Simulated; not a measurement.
# Tl4I4S4, r2SCAN: a self-consistent calculation at fixed positions

Program: an electronic-structure code (development build), plane waves with its own PAW datasets. The cell is a known structure type with other elements put in, at an estimated volume. It was generated, and needn't be a real material.

## Input

Lengths are in Å, energies in eV and positions fractional. Keys for the starting density, mixing and convergence are left out.

```yaml
crystal:
  lattice:
    - [8.451971, 0.0, 0.0]
    - [0.0, 10.140367, 0.0]
    - [0.0, 0.0, 4.136071]
  atoms:
    - { symbol: Tl, position: [0.13, 0.127, 0.25] }
    - { symbol: Tl, position: [0.87, 0.873, 0.75] }
    - { symbol: Tl, position: [0.63, 0.373, 0.25] }
    - { symbol: Tl, position: [0.37, 0.627, 0.75] }
    - { symbol: I, position: [0.48, 0.82, 0.25] }
    - { symbol: I, position: [0.52, 0.18, 0.75] }
    - { symbol: I, position: [0.98, 0.68, 0.25] }
    - { symbol: I, position: [0.02, 0.32, 0.75] }
    - { symbol: S, position: [0.825, 0.04, 0.25] }
    - { symbol: S, position: [0.175, 0.96, 0.75] }
    - { symbol: S, position: [0.325, 0.46, 0.25] }
    - { symbol: S, position: [0.675, 0.54, 0.75] }
kpoints:
  mp_grid: { grid: [2, 2, 4], shift: [0.5, 0.0, 0.0] }
magnetization:
  spin_polarized: false
scf:
  occupations: { method: gaussian, width: 0.0613 }
  lower_state_search: "off"
hamiltonian:
  pseudopotentials: { kind: paw }
  xc: r2scan
basis:
  ecutwfc: 500
```

## Result

- Free energy: -79569.8557 eV per cell, -6630.8213 eV per atom (its zero depends on the PAW datasets)
- Energy extrapolated to zero smearing: -79569.8557 eV per cell
- Valence electrons: 144
- k-points at the start of the run: 6
- Spin: not polarised

Electrons near each atom are the smooth valence density's integral over a sphere (radii in Å: Tl 1.40, I 1.40, S 1.32). The spheres may overlap, only waves up to 11 Å⁻¹ are summed, and the values aren't ionic charges.

| Atom | Electrons |
|---|---|
| Tl 1 | 11.16 |
| Tl 2 | 11.16 |
| Tl 3 | 11.16 |
| Tl 4 | 11.16 |
| I 5 | 15.06 |
| I 6 | 15.06 |
| I 7 | 15.06 |
| I 8 | 15.06 |
| S 9 | 5.17 |
| S 10 | 5.17 |
| S 11 | 5.17 |
| S 12 | 5.17 |

Long-wave Fourier components of the smooth valence density, as its integral over the cell times exp(-iG·r), in electrons:

| h k l | d, Å | Re | Im |
|---|---|---|---|
| 1 1 0 | 6.492 | 4.73 | 0.00 |
| 1 -1 0 | 6.492 | 4.73 | 0.00 |
| 0 2 0 | 5.070 | -20.4 | 0.00 |
| 1 2 0 | 4.348 | -14.8 | 0.00 |
| 1 -2 0 | 4.348 | 14.8 | 0.00 |
| 2 0 0 | 4.226 | 37.8 | 0.00 |
| 2 1 0 | 3.901 | -32.8 | 0.00 |
| 2 -1 0 | 3.901 | 32.8 | 0.00 |
| 0 1 1 | 3.830 | 15.9 | 0.00 |
| 0 1 -1 | 3.830 | -15.9 | 0.00 |
| 1 1 1 | 3.488 | -7.14 | 0.00 |
| 1 1 -1 | 3.488 | 7.14 | 0.00 |
| 1 -1 1 | 3.488 | -7.14 | 0.00 |
| 1 -1 -1 | 3.488 | 7.14 | 0.00 |

This state isn't known to be the ground state.
